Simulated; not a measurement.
# Rb2Gd2S4, BLYP: a self-consistent calculation at fixed positions

Program: an electronic-structure code (development build), plane waves with its own PAW datasets. The cell is disordered. It was generated, and needn't be a real material.

## Input

Lengths are in Å, energies in eV and positions fractional. Keys for the starting density, mixing and convergence are left out.

```yaml
crystal:
  lattice:
    - [6.883069, -0.209787, -0.357281]
    - [-1.322825, 5.930554, 0.083521]
    - [0.72112, -0.310327, 5.47959]
  atoms:
    - { symbol: Rb, position: [0.789632, 0.938926, 0.138446] }
    - { symbol: Rb, position: [0.094099, 0.243891, 0.62933] }
    - { symbol: Gd, position: [0.145655, 0.61534, 0.150785] }
    - { symbol: Gd, position: [0.38565, 0.182863, 0.097012] }
    - { symbol: S, position: [0.105986, 0.746265, 0.656998] }
    - { symbol: S, position: [0.556675, 0.46034, 0.529957] }
    - { symbol: S, position: [0.648396, 0.153538, 0.678819] }
    - { symbol: S, position: [0.469075, 0.744099, 0.789726] }
kpoints:
  mp_grid: { grid: [3, 3, 3], shift: [0.0, 0.5, 0.5] }
magnetization:
  spin_polarized: false
scf:
  occupations: { method: gaussian, width: 0.0284 }
  lower_state_search: "off"
hamiltonian:
  pseudopotentials: { kind: paw }
  xc: blyp
basis:
  ecutwfc: 420
```

## Result

- Free energy: -28881.7005 eV per cell, -3610.2126 eV per atom (its zero depends on the PAW datasets)
- Energy extrapolated to zero smearing: -28881.6987 eV per cell
- Valence electrons: 78
- k-points at the start of the run: 14
- Spin: not polarised

Electrons near each atom are the smooth valence density's integral over a sphere (radii in Å: Rb 1.40, Gd 1.40, S 1.32). The spheres may overlap, only waves up to 11 Å⁻¹ are summed, and the values aren't ionic charges.

| Atom | Electrons |
|---|---|
| Rb 1 | 7.51 |
| Rb 2 | 7.57 |
| Gd 3 | 15.89 |
| Gd 4 | 15.87 |
| S 5 | 5.30 |
| S 6 | 5.27 |
| S 7 | 5.30 |
| S 8 | 5.28 |

Long-wave Fourier components of the smooth valence density, as its integral over the cell times exp(-iG·r), in electrons:

| h k l | d, Å | Re | Im |
|---|---|---|---|
| 1 0 0 | 6.666 | -3.03 | -18.1 |
| 0 1 0 | 5.880 | -0.58 | -3.50 |
| 0 0 1 | 5.510 | 12.3 | -6.81 |
| 1 -1 0 | 5.063 | -6.65 | -2.24 |
| 1 0 1 | 4.391 | -11.5 | -11.6 |
| 0 1 -1 | 4.128 | 2.86 | -0.44 |
| 1 0 -1 | 4.117 | 3.26 | -6.72 |
| 1 1 0 | 3.957 | -6.27 | 21.5 |
| 0 1 1 | 3.921 | 6.30 | 3.64 |
| 1 -1 1 | 3.916 | -9.96 | -1.59 |
| 1 -1 -1 | 3.565 | 0.75 | -6.27 |
| 2 0 0 | 3.333 | 1.16 | -8.82 |
| 2 -1 0 | 3.260 | -15.0 | 17.9 |
| 1 1 1 | 3.221 | 5.58 | 20.3 |

A later search on this cell and these settings reached a state 1.3 meV per atom lower, so the state above isn't the ground state.
